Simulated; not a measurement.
# TeNi3O6, PBE +U: a self-consistent calculation at fixed positions

Program: an electronic-structure code (development build), plane waves with its own PAW datasets. The cell matches entry 1538359 of the Crystallography Open Database, at 1.030 times its volume per atom.

## Input

Lengths are in Å, energies in eV and positions fractional. Keys for the starting density, mixing and convergence are left out.

```yaml
crystal:
  lattice:
    - [2.57701562, 1.48784146, 4.63085112]
    - [-2.57701562, 1.48784146, 4.63085112]
    - [0.0, -2.97568292, 4.63085112]
  atoms:
    - { symbol: Te, position: [0.148, 0.148, 0.148] }
    - { symbol: Ni, position: [0.648, 0.648, 0.648] }
    - { symbol: Ni, position: [0.352, 0.352, 0.352] }
    - { symbol: O, position: [0.444, 0.056, 0.75] }
    - { symbol: O, position: [0.75, 0.444, 0.056] }
    - { symbol: O, position: [0.056, 0.75, 0.444] }
    - { symbol: Ni, position: [0.852, 0.852, 0.852] }
    - { symbol: O, position: [0.556, 0.944, 0.25] }
    - { symbol: O, position: [0.25, 0.556, 0.944] }
    - { symbol: O, position: [0.944, 0.25, 0.556] }
kpoints:
  mp_grid: { grid: [4, 4, 4], shift: [0.5, 0.5, 0.5] }
magnetization:
  spin_polarized: true
scf:
  occupations: { method: fermi_dirac }
hamiltonian:
  pseudopotentials: { kind: paw }
  xc: pbe
  hubbard:
    projectors: all-electron-ortho-atomic
    sites: [{ species: Ni, l: d, u_eff: 5.86 }]
basis:
  ecutwfc: 420
```

## Result

- Free energy: -27892.9811 eV per cell, -2789.2981 eV per atom (its zero depends on the PAW datasets)
- Energy extrapolated to zero smearing: -27892.9805 eV per cell
- Valence electrons: 106
- k-points at the start of the run: 12
- Spin: collinear
- Total spin moment of the cell: about 2.0 μB

Electrons near each atom are the smooth valence density's integral over a sphere (radii in Å: Te 1.40, Ni 1.38, O 0.95). The spheres may overlap, only waves up to 11 Å⁻¹ are summed, and the values aren't ionic charges. The spin moments are the program's own, from other spheres that don't overlap.

| Atom | Electrons | Spin moment, μB |
|---|---|---|
| Te 1 | 14.49 | 0.01 |
| Ni 2 | 17.62 | 1.67 |
| Ni 3 | 17.74 | 1.66 |
| O 4 | 5.71 | 0.02 |
| O 5 | 5.71 | 0.02 |
| O 6 | 5.71 | 0.02 |
| Ni 7 | 17.74 | -1.66 |
| O 8 | 5.69 | 0.05 |
| O 9 | 5.69 | 0.05 |
| O 10 | 5.69 | 0.05 |

Long-wave Fourier components of the smooth valence density, as its integral over the cell times exp(-iG·r), in electrons:

| h k l | d, Å | Re | Im |
|---|---|---|---|
| 1 1 1 | 4.631 | 3.28 | 1.37 |
| 0 0 1 | 4.250 | -2.24 | 2.96 |
| 0 1 0 | 4.250 | -2.24 | 2.96 |
| 1 0 0 | 4.250 | -2.24 | 2.96 |
| 0 1 1 | 3.755 | -18.7 | 3.83 |
| 1 0 1 | 3.755 | -18.7 | 3.83 |
| 1 1 0 | 3.755 | -18.7 | 3.83 |
| 1 1 2 | 2.741 | -36.7 | -2.44 |
| 1 2 1 | 2.741 | -36.7 | -2.44 |
| 2 1 1 | 2.741 | -36.7 | -2.44 |
| 1 -1 0 | 2.577 | 33.7 | -0.06 |
| 0 1 -1 | 2.577 | 33.7 | -0.06 |
| 1 0 -1 | 2.577 | 33.7 | 0.06 |
| 1 2 2 | 2.359 | 0.25 | -4.46 |

This state isn't known to be the ground state.
